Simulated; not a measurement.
# Pd2Cu2Ga2S4, r2SCAN: a self-consistent calculation at fixed positions

Program: an electronic-structure code (development build), plane waves with its own PAW datasets. The cell is a known structure type with other elements put in, then strained and with its atoms displaced. It was generated, and needn't be a real material.

## Input

Lengths are in Å, energies in eV and positions fractional. Keys for the starting density, mixing and convergence are left out.

```yaml
crystal:
  lattice:
    - [-5.913738, 0.018242, -0.045798]
    - [0.029395, 0.04363, 3.764204]
    - [-0.010047, 8.099138, 1.974311]
  atoms:
    - { symbol: Pd, position: [0.761293, 0.927911, 0.351012] }
    - { symbol: Pd, position: [0.241584, 0.198309, 0.665548] }
    - { symbol: Cu, position: [0.797388, 0.550751, 0.89584] }
    - { symbol: Cu, position: [0.239119, 0.525922, 0.081792] }
    - { symbol: Ga, position: [0.141327, 0.840845, 0.459095] }
    - { symbol: Ga, position: [0.628426, 0.27103, 0.544508] }
    - { symbol: S, position: [0.338528, 0.597593, 0.812967] }
    - { symbol: S, position: [0.828779, 0.43485, 0.189108] }
    - { symbol: S, position: [0.33562, 0.941799, 0.248073] }
    - { symbol: S, position: [0.861715, 0.175207, 0.769154] }
kpoints:
  mp_grid: { grid: [3, 5, 3], shift: [0.0, 0.5, 0.5] }
magnetization:
  spin_polarized: false
scf:
  occupations: { method: cold, width: 0.0433 }
  lower_state_search: "off"
hamiltonian:
  pseudopotentials: { kind: paw }
  xc: r2scan
basis:
  ecutwfc: 500
```

## Result

- Free energy: -38438.9102 eV per cell, -3843.8910 eV per atom (its zero depends on the PAW datasets)
- Energy extrapolated to zero smearing: -38438.9103 eV per cell
- Valence electrons: 124
- k-points at the start of the run: 23
- Spin: not polarised

Electrons near each atom are the smooth valence density's integral over a sphere (radii in Å: Pd 1.40, Cu 1.40, Ga 1.40, S 1.32). The spheres may overlap, only waves up to 11 Å⁻¹ are summed, and the values aren't ionic charges.

| Atom | Electrons |
|---|---|
| Pd 1 | 17.69 |
| Pd 2 | 17.69 |
| Cu 3 | 18.80 |
| Cu 4 | 18.49 |
| Ga 5 | 12.42 |
| Ga 6 | 12.13 |
| S 7 | 5.46 |
| S 8 | 5.57 |
| S 9 | 5.53 |
| S 10 | 5.69 |

Long-wave Fourier components of the smooth valence density, as its integral over the cell times exp(-iG·r), in electrons:

| h k l | d, Å | Re | Im |
|---|---|---|---|
| 0 0 1 | 8.076 | -6.94 | 3.28 |
| 1 0 0 | 5.913 | 8.00 | -1.68 |
| 1 0 1 | 4.786 | 7.00 | -2.77 |
| 1 0 -1 | 4.756 | 2.37 | -1.55 |
| 0 0 2 | 4.038 | 6.53 | 3.39 |
| 0 1 1 | 3.684 | -20.8 | -0.20 |
| 0 1 0 | 3.646 | -11.3 | -2.05 |
| 1 0 2 | 3.345 | -39.0 | 6.52 |
| 1 0 -2 | 3.325 | 39.9 | -10.6 |
| 1 -1 -1 | 3.146 | -23.5 | 3.37 |
| 1 -1 0 | 3.127 | 0.23 | -7.35 |
| 0 1 2 | 3.118 | -40.5 | 15.8 |
| 1 1 1 | 3.107 | 8.30 | -14.6 |
| 1 1 0 | 3.081 | -1.53 | 10.8 |

This state isn't known to be the ground state.
